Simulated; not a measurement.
# Yb3Bi8Mg8, PBE: a self-consistent calculation at fixed positions

Program: an electronic-structure code (development build), plane waves with its own PAW datasets. The cell is a crystal's, with a point defect. It was generated, and needn't be a real material.

## Input

Lengths are in Å, energies in eV and positions fractional. Keys for the starting density, mixing and convergence are left out.

```yaml
crystal:
  lattice:
    - [6.800475, 3.835133, -0.173302]
    - [-4.954133, 8.398563, -0.123823]
    - [-0.090103, -0.167675, 7.737217]
  atoms:
    - { symbol: Yb, position: [0.995656, 0.006505, 0.002657] }
    - { symbol: Yb, position: [0.997911, 0.504274, 0.009739] }
    - { symbol: Yb, position: [0.507283, 0.255356, 0.011788] }
    - { symbol: Bi, position: [0.341606, 0.502673, 0.243059] }
    - { symbol: Bi, position: [0.339097, 0.000175, 0.244022] }
    - { symbol: Bi, position: [0.835086, 0.252409, 0.239902] }
    - { symbol: Bi, position: [0.819055, 0.749008, 0.228317] }
    - { symbol: Bi, position: [0.15266, 0.242233, 0.759099] }
    - { symbol: Bi, position: [0.176186, 0.740797, 0.770961] }
    - { symbol: Bi, position: [0.678806, 0.000794, 0.742923] }
    - { symbol: Bi, position: [0.658919, 0.514317, 0.760414] }
    - { symbol: Mg, position: [0.334152, 0.511364, 0.638128] }
    - { symbol: Mg, position: [0.32443, 0.993723, 0.622204] }
    - { symbol: Mg, position: [0.844067, 0.247628, 0.636833] }
    - { symbol: Mg, position: [0.843963, 0.748638, 0.63087] }
    - { symbol: Mg, position: [0.164355, 0.251785, 0.374458] }
    - { symbol: Mg, position: [0.156404, 0.749706, 0.367047] }
    - { symbol: Mg, position: [0.663682, 0.005841, 0.376348] }
    - { symbol: Mg, position: [0.658834, 0.507712, 0.354673] }
kpoints:
  mp_grid: { grid: [3, 2, 3], shift: [0.5, 0.0, 0.5] }
magnetization:
  spin_polarized: false
scf:
  occupations: { method: fermi_dirac }
  lower_state_search: "off"
hamiltonian:
  pseudopotentials: { kind: paw }
  xc: pbe
basis:
  ecutwfc: 420
```

## Result

- Free energy: -155954.3951 eV per cell, -8208.1261 eV per atom (its zero depends on the PAW datasets)
- Energy extrapolated to zero smearing: -155954.1652 eV per cell
- Valence electrons: 272
- k-points at the start of the run: 10
- Spin: not polarised

Electrons near each atom are the smooth valence density's integral over a sphere (radii in Å: Yb 1.40, Bi 1.40, Mg 1.40). The spheres may overlap, only waves up to 11 Å⁻¹ are summed, and the values aren't ionic charges.

| Atom | Electrons |
|---|---|
| Yb 1 | 21.95 |
| Yb 2 | 21.94 |
| Yb 3 | 21.93 |
| Bi 4 | 13.06 |
| Bi 5 | 13.03 |
| Bi 6 | 13.08 |
| Bi 7 | 12.99 |
| Bi 8 | 13.08 |
| Bi 9 | 13.01 |
| Bi 10 | 13.04 |
| Bi 11 | 13.00 |
| Mg 12 | 8.93 |
| Mg 13 | 8.86 |
| Mg 14 | 8.99 |
| Mg 15 | 8.90 |
| Mg 16 | 8.90 |
| Mg 17 | 8.86 |
| Mg 18 | 8.94 |
| Mg 19 | 8.96 |

Long-wave Fourier components of the smooth valence density, as its integral over the cell times exp(-iG·r), in electrons:

| h k l | d, Å | Re | Im |
|---|---|---|---|
| 0 1 0 | 9.746 | -1.19 | -20.5 |
| 1 0 0 | 7.801 | 22.5 | 2.61 |
| 0 0 1 | 7.730 | 23.3 | -3.33 |
| 1 -1 0 | 6.151 | 1.64 | -16.5 |
| 0 1 -1 | 6.135 | -1.22 | -21.8 |
| 1 1 0 | 6.031 | 3.92 | 18.3 |
| 0 1 1 | 5.980 | -6.27 | -18.6 |
| 1 0 -1 | 5.614 | 20.2 | -1.14 |
| 1 0 1 | 5.375 | 22.2 | 5.99 |
| 1 1 -1 | 4.874 | 1.49 | 16.2 |
| 0 2 0 | 4.873 | 19.8 | -8.45 |
| 1 -1 -1 | 4.855 | 5.93 | -22.4 |
| 1 -1 1 | 4.772 | -4.54 | -20.1 |
| 1 1 1 | 4.644 | 3.73 | 22.3 |

This state isn't known to be the ground state.
